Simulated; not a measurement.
# SbNB3, r2SCAN with spin-orbit coupling: a self-consistent calculation at fixed positions

Program: an electronic-structure code (development build), plane waves with its own PAW datasets. The cell is a known structure type with other elements put in, at an estimated volume. It was generated, and needn't be a real material.

## Input

Lengths are in Å, energies in eV and positions fractional. Keys for the starting density, mixing and convergence are left out.

```yaml
crystal:
  lattice:
    - [3.753064, 0.0, 0.0]
    - [0.0, 3.753064, 0.0]
    - [0.0, 0.0, 3.753064]
  atoms:
    - { symbol: Sb, position: [0.5, 0.5, 0.5] }
    - { symbol: "N", position: [0.0, 0.0, 0.0] }
    - { symbol: B, position: [0.0, 0.5, 0.5] }
    - { symbol: B, position: [0.5, 0.0, 0.5] }
    - { symbol: B, position: [0.5, 0.5, 0.0] }
kpoints:
  mp_grid: { grid: [5, 5, 5], shift: [0.0, 0.0, 0.0] }
magnetization:
  noncollinear: true
  spin_orbit: true
scf:
  occupations: { method: fermi_dirac, width: 0.0154 }
hamiltonian:
  pseudopotentials: { kind: paw_fr }
  xc: r2scan
basis:
  ecutwfc: 500
```

## Result

- Free energy: -7319.9304 eV per cell, -1463.9861 eV per atom (its zero depends on the PAW datasets)
- Energy extrapolated to zero smearing: -7319.9279 eV per cell
- Valence electrons: 29
- k-points at the start of the run: 10
- Spin: spinor wavefunctions, with every site's spin moment under 0.01 μB

Electrons near each atom are the smooth valence density's integral over a sphere (radii in Å: Sb 1.40, N 1.02, B 1.15). The spheres may overlap, only waves up to 11 Å⁻¹ are summed, and the values aren't ionic charges.

| Atom | Electrons |
|---|---|
| Sb 1 | 15.28 |
| N 2 | 4.31 |
| B 3 | 3.13 |
| B 4 | 3.13 |
| B 5 | 3.13 |

Long-wave Fourier components of the smooth valence density, as its integral over the cell times exp(-iG·r), in electrons:

| h k l | d, Å | Re | Im |
|---|---|---|---|
| 0 0 1 | 3.753 | -8.31 | 0.00 |
| 0 1 0 | 3.753 | -8.31 | 0.00 |
| 1 0 0 | 3.753 | -8.31 | 0.00 |
| 0 1 1 | 2.654 | 9.91 | 0.00 |
| 0 1 -1 | 2.654 | 9.91 | 0.00 |
| 1 0 1 | 2.654 | 9.91 | 0.00 |
| 1 0 -1 | 2.654 | 9.91 | 0.00 |
| 1 1 0 | 2.654 | 9.91 | 0.00 |
| 1 -1 0 | 2.654 | 9.91 | 0.00 |
| 1 1 1 | 2.167 | -2.33 | 0.00 |
| 1 1 -1 | 2.167 | -2.33 | 0.00 |
| 1 -1 1 | 2.167 | -2.33 | 0.00 |
| 1 -1 -1 | 2.167 | -2.33 | 0.00 |
| 0 0 2 | 1.877 | 8.32 | 0.00 |

This state isn't known to be the ground state.
